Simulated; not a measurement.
# Rh4P2, PBE: a self-consistent calculation at fixed positions

Program: an electronic-structure code (development build), plane waves with its own PAW datasets. The cell is strained, with displaced atoms. It was generated, and needn't be a real material.

## Input

Lengths are in Å, energies in eV and positions fractional. Keys for the starting density, mixing and convergence are left out.

```yaml
crystal:
  lattice:
    - [-2.862236, 5.659258, 2.887245]
    - [2.805373, -0.006728, 2.843838]
    - [2.833182, 2.83237, -0.034537]
  atoms:
    - { symbol: Rh, position: [0.130793, 0.387293, 0.249509] }
    - { symbol: Rh, position: [0.623986, 0.878461, 0.250546] }
    - { symbol: Rh, position: [0.37339, 0.125552, 0.75749] }
    - { symbol: Rh, position: [0.875844, 0.621949, 0.755476] }
    - { symbol: P, position: [0.001659, 0.997856, 0.977693] }
    - { symbol: P, position: [0.503536, 0.487744, 0.012067] }
kpoints:
  mp_grid: { grid: [3, 5, 5], shift: [0.5, 0.0, 0.5] }
magnetization:
  spin_polarized: false
scf:
  occupations: { method: fermi_dirac }
  lower_state_search: "off"
hamiltonian:
  pseudopotentials: { kind: paw }
  xc: pbe
basis:
  ecutwfc: 420
```

## Result

- Free energy: -27127.1312 eV per cell, -4521.1885 eV per atom (its zero depends on the PAW datasets)
- Energy extrapolated to zero smearing: -27127.0915 eV per cell
- Valence electrons: 78
- k-points at the start of the run: 38
- Spin: not polarised

Electrons near each atom are the smooth valence density's integral over a sphere (radii in Å: Rh 1.40, P 1.39). The spheres may overlap, only waves up to 11 Å⁻¹ are summed, and the values aren't ionic charges.

| Atom | Electrons |
|---|---|
| Rh 1 | 16.38 |
| Rh 2 | 16.38 |
| Rh 3 | 16.38 |
| Rh 4 | 16.38 |
| P 5 | 5.08 |
| P 6 | 5.09 |

Long-wave Fourier components of the smooth valence density, as the integral over the cell of the density times exp(-iG·r), in electrons:

| h k l | d, Å | Re | Im |
|---|---|---|---|
| 1 0 0 | 6.606 | -0.30 | -0.58 |
| 0 1 0 | 3.440 | -0.62 | 0.15 |
| 1 0 1 | 3.430 | -0.28 | 0.85 |
| 0 1 1 | 3.401 | 0.69 | 0.43 |
| 0 0 1 | 3.312 | 5.07 | 0.11 |
| 2 0 0 | 3.303 | 3.32 | -0.11 |
| 1 -1 0 | 3.270 | 3.11 | -0.26 |
| 1 1 1 | 3.259 | 4.76 | 0.18 |
| 1 1 0 | 2.872 | -38.0 | 1.22 |
| 1 -1 -1 | 2.833 | -37.6 | -1.75 |
| 2 0 1 | 2.833 | -37.6 | 1.35 |
| 1 0 -1 | 2.643 | 0.13 | -0.77 |
| 2 1 1 | 2.602 | 0.84 | -0.74 |
| 2 -1 0 | 2.596 | -0.15 | -0.45 |

This state isn't known to be the ground state.
